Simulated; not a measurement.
# Hg8I4O4, PBE: a self-consistent calculation at fixed positions

Program: an electronic-structure code (development build), plane waves with its own PAW datasets. The cell is strained, with displaced atoms. It was generated, and needn't be a real material.

## Input

Lengths are in Å, energies in eV and positions fractional. Keys for the starting density, mixing and convergence are left out.

```yaml
crystal:
  lattice:
    - [-0.129472, 6.887603, -0.082835]
    - [8.501545, -3.607037, 0.289715]
    - [1.107519, 0.052875, -6.745228]
  atoms:
    - { symbol: Hg, position: [0.736868, 0.859767, 0.80256] }
    - { symbol: Hg, position: [0.87133, 0.144454, 0.74294] }
    - { symbol: Hg, position: [0.268112, 0.140359, 0.224705] }
    - { symbol: Hg, position: [0.091205, 0.862766, 0.264138] }
    - { symbol: Hg, position: [0.35225, 0.508569, 0.804894] }
    - { symbol: Hg, position: [0.859663, 0.49338, 0.707909] }
    - { symbol: Hg, position: [0.627501, 0.500248, 0.220068] }
    - { symbol: Hg, position: [0.150122, 0.504915, 0.264711] }
    - { symbol: I, position: [0.448452, 0.195799, 0.692535] }
    - { symbol: I, position: [0.215338, 0.752801, 0.814052] }
    - { symbol: I, position: [0.562602, 0.793129, 0.316081] }
    - { symbol: I, position: [0.804055, 0.239674, 0.149985] }
    - { symbol: O, position: [0.634827, 0.573479, 0.828517] }
    - { symbol: O, position: [0.112372, 0.404774, 0.660703] }
    - { symbol: O, position: [0.33011, 0.393335, 0.130927] }
    - { symbol: O, position: [0.916669, 0.5874, 0.368636] }
kpoints:
  mp_grid: { grid: [3, 2, 3], shift: [0.0, 0.0, 0.0] }
magnetization:
  spin_polarized: false
scf:
  occupations: { method: fermi_dirac, width: 0.0268 }
  lower_state_search: "off"
hamiltonian:
  pseudopotentials: { kind: paw }
  xc: pbe
basis:
  ecutwfc: 420
```

## Result

- Free energy: -142819.2856 eV per cell, -8926.2054 eV per atom (its zero depends on the PAW datasets)
- Energy extrapolated to zero smearing: -142819.2856 eV per cell
- Valence electrons: 252
- k-points at the start of the run: 10
- Spin: not polarised

Electrons near each atom are the smooth valence density's integral over a sphere (radii in Å: Hg 1.40, I 1.40, O 0.95). The spheres may overlap, only waves up to 11 Å⁻¹ are summed, and the values aren't ionic charges.

| Atom | Electrons |
|---|---|
| Hg 1 | 18.61 |
| Hg 2 | 18.64 |
| Hg 3 | 18.70 |
| Hg 4 | 18.66 |
| Hg 5 | 19.36 |
| Hg 6 | 18.59 |
| Hg 7 | 18.66 |
| Hg 8 | 18.57 |
| I 9 | 15.07 |
| I 10 | 15.14 |
| I 11 | 15.07 |
| I 12 | 15.11 |
| O 13 | 5.74 |
| O 14 | 5.65 |
| O 15 | 5.63 |
| O 16 | 5.55 |

Long-wave Fourier components of the smooth valence density, as the integral over the cell of the density times exp(-iG·r), in electrons:

| h k l | d, Å | Re | Im |
|---|---|---|---|
| 0 1 0 | 8.360 | -35.8 | -0.63 |
| 0 0 1 | 6.774 | 12.4 | 1.61 |
| 1 -1 0 | 6.458 | 3.97 | 5.30 |
| 1 0 0 | 6.274 | 5.36 | 0.08 |
| 0 1 1 | 5.644 | 0.52 | -3.91 |
| 0 1 -1 | 4.950 | -3.11 | -1.91 |
| 1 0 1 | 4.773 | -31.0 | -2.92 |
| 1 -1 -1 | 4.748 | 36.0 | 19.2 |
| 1 -1 1 | 4.603 | -16.8 | -1.09 |
| 1 0 -1 | 4.450 | 17.0 | 1.30 |
| 1 -2 0 | 4.421 | 13.0 | -7.96 |
| 1 1 0 | 4.247 | 6.40 | 4.31 |
| 0 2 0 | 4.180 | 12.1 | -2.64 |
| 1 -2 -1 | 3.868 | 2.61 | -3.94 |

This state isn't known to be the ground state.
